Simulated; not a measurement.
# Si4Re4La2, a composed functional: a self-consistent calculation at fixed positions

Program: an electronic-structure code (development build), plane waves with its own PAW datasets. The cell matches entry 1530561 of the Crystallography Open Database, at 1.002 times its volume per atom.

## Input

Lengths are in Å, energies in eV and positions fractional. Keys for the starting density, mixing and convergence are left out.

```yaml
crystal:
  lattice:
    - [0.0, 4.118612, 0.0]
    - [4.208669, 0.0, 0.0]
    - [2.104334, 2.059306, -10.451628]
  atoms:
    - { symbol: Si, position: [0.606, 0.356, 0.288] }
    - { symbol: Si, position: [0.394, 0.644, 0.712] }
    - { symbol: Re, position: [0.9629, 0.7129, 0.5742] }
    - { symbol: Re, position: [0.0371, 0.2871, 0.4258] }
    - { symbol: Re, position: [0.4619, 0.2119, 0.5762] }
    - { symbol: Re, position: [0.5381, 0.7881, 0.4238] }
    - { symbol: La, position: [0.165, 0.915, 0.17] }
    - { symbol: La, position: [0.835, 0.085, 0.83] }
    - { symbol: Si, position: [0.716, 0.466, 0.068] }
    - { symbol: Si, position: [0.284, 0.534, 0.932] }
kpoints:
  mp_grid: { grid: [5, 4, 2], shift: [0.0, 0.5, 0.5] }
magnetization:
  spin_polarized: false
scf:
  occupations: { method: fermi_dirac }
  lower_state_search: "off"
hamiltonian:
  pseudopotentials: { kind: paw }
  xc: { exchange: b88, correlation: pbe }
basis:
  ecutwfc: 420
```

## Result

- Free energy: -58732.2454 eV per cell, -5873.2245 eV per atom (its zero depends on the PAW datasets)
- Energy extrapolated to zero smearing: -58732.1694 eV per cell
- Valence electrons: 98
- k-points at the start of the run: 20
- Spin: not polarised

Electrons near each atom are the smooth valence density's integral over a sphere (radii in Å: Si 1.40, Re 1.40, La 1.40). The spheres may overlap, only waves up to 11 Å⁻¹ are summed, and the values aren't ionic charges.

| Atom | Electrons |
|---|---|
| Si 1 | 3.92 |
| Si 2 | 3.92 |
| Re 3 | 13.97 |
| Re 4 | 13.97 |
| Re 5 | 13.96 |
| Re 6 | 13.96 |
| La 7 | 8.30 |
| La 8 | 8.30 |
| Si 9 | 3.52 |
| Si 10 | 3.52 |

Long-wave Fourier components of the smooth valence density, as its integral over the cell times exp(-iG·r), in electrons:

| h k l | d, Å | Re | Im |
|---|---|---|---|
| 0 0 1 | 10.452 | -36.1 | 0.00 |
| 0 0 2 | 5.226 | 19.0 | 0.00 |
| 0 1 0 | 4.126 | 4.31 | 0.00 |
| 0 1 1 | 4.126 | 4.31 | 0.00 |
| 1 0 0 | 4.041 | 2.18 | 0.00 |
| 1 0 1 | 4.041 | -2.18 | 0.00 |
| 0 1 2 | 3.603 | -0.24 | 0.00 |
| 0 1 -1 | 3.603 | -0.24 | 0.00 |
| 1 0 2 | 3.546 | -6.73 | 0.00 |
| 1 0 -1 | 3.546 | 6.73 | 0.00 |
| 0 0 3 | 3.484 | -12.9 | 0.00 |
| 0 1 3 | 2.966 | -7.34 | 0.00 |
| 0 1 -2 | 2.966 | -7.34 | 0.00 |
| 1 0 3 | 2.934 | -4.14 | 0.00 |

This state isn't known to be the ground state.
